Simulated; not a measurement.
# Tl2Sb2Zr2, PBEsol: a self-consistent calculation at fixed positions

Program: an electronic-structure code (development build), plane waves with its own PAW datasets. The cell is disordered. It was generated, and needn't be a real material.

## Input

Lengths are in Å, energies in eV and positions fractional. Keys for the starting density, mixing and convergence are left out.

```yaml
crystal:
  lattice:
    - [5.966362, -0.22323, -0.041566]
    - [-0.619293, 5.482678, -0.482701]
    - [-0.070312, -0.805645, 5.064953]
  atoms:
    - { symbol: Tl, position: [0.606402, 0.009541, 0.704024] }
    - { symbol: Tl, position: [0.39389, 0.958148, 0.174715] }
    - { symbol: Sb, position: [0.817464, 0.300644, 0.254508] }
    - { symbol: Sb, position: [0.968118, 0.852964, 0.399834] }
    - { symbol: Zr, position: [0.361469, 0.493912, 0.354654] }
    - { symbol: Zr, position: [0.012721, 0.559308, 0.828773] }
kpoints:
  mp_grid: { grid: [3, 4, 4], shift: [0.5, 0.0, 0.5] }
magnetization:
  spin_polarized: false
scf:
  occupations: { method: fermi_dirac }
hamiltonian:
  pseudopotentials: { kind: paw }
  xc: pbesol
basis:
  ecutwfc: 420
```

## Result

- Free energy: -43662.2070 eV per cell, -7277.0345 eV per atom (its zero depends on the PAW datasets)
- Energy extrapolated to zero smearing: -43662.1011 eV per cell
- Valence electrons: 80
- k-points at the start of the run: 24
- Spin: not polarised

Electrons near each atom are the smooth valence density's integral over a sphere (radii in Å: Tl 1.40, Sb 1.40, Zr 1.40). The spheres may overlap, only waves up to 11 Å⁻¹ are summed, and the values aren't ionic charges.

| Atom | Electrons |
|---|---|
| Tl 1 | 11.43 |
| Tl 2 | 11.57 |
| Sb 3 | 13.22 |
| Sb 4 | 13.20 |
| Zr 5 | 9.92 |
| Zr 6 | 9.90 |

Long-wave Fourier components of the smooth valence density, as its integral over the cell times exp(-iG·r), in electrons:

| h k l | d, Å | Re | Im |
|---|---|---|---|
| 1 0 0 | 5.897 | 4.21 | 5.91 |
| 0 1 0 | 5.311 | 6.05 | 3.21 |
| 0 0 1 | 4.972 | -9.53 | -17.6 |
| 1 -1 0 | 4.294 | -21.3 | -0.91 |
| 0 1 -1 | 4.176 | 2.92 | -4.30 |
| 1 0 -1 | 3.903 | -0.23 | -2.20 |
| 1 0 1 | 3.707 | -6.02 | -3.29 |
| 1 1 0 | 3.671 | -1.23 | 10.0 |
| 1 -1 1 | 3.542 | -17.5 | -5.27 |
| 1 1 -1 | 3.288 | 0.93 | 6.26 |
| 0 1 1 | 3.254 | -6.87 | -3.40 |
| 1 -1 -1 | 3.020 | -7.62 | 1.84 |
| 2 0 0 | 2.948 | 10.1 | 14.7 |
| 2 -1 0 | 2.768 | 3.33 | -18.1 |

This state isn't known to be the ground state.
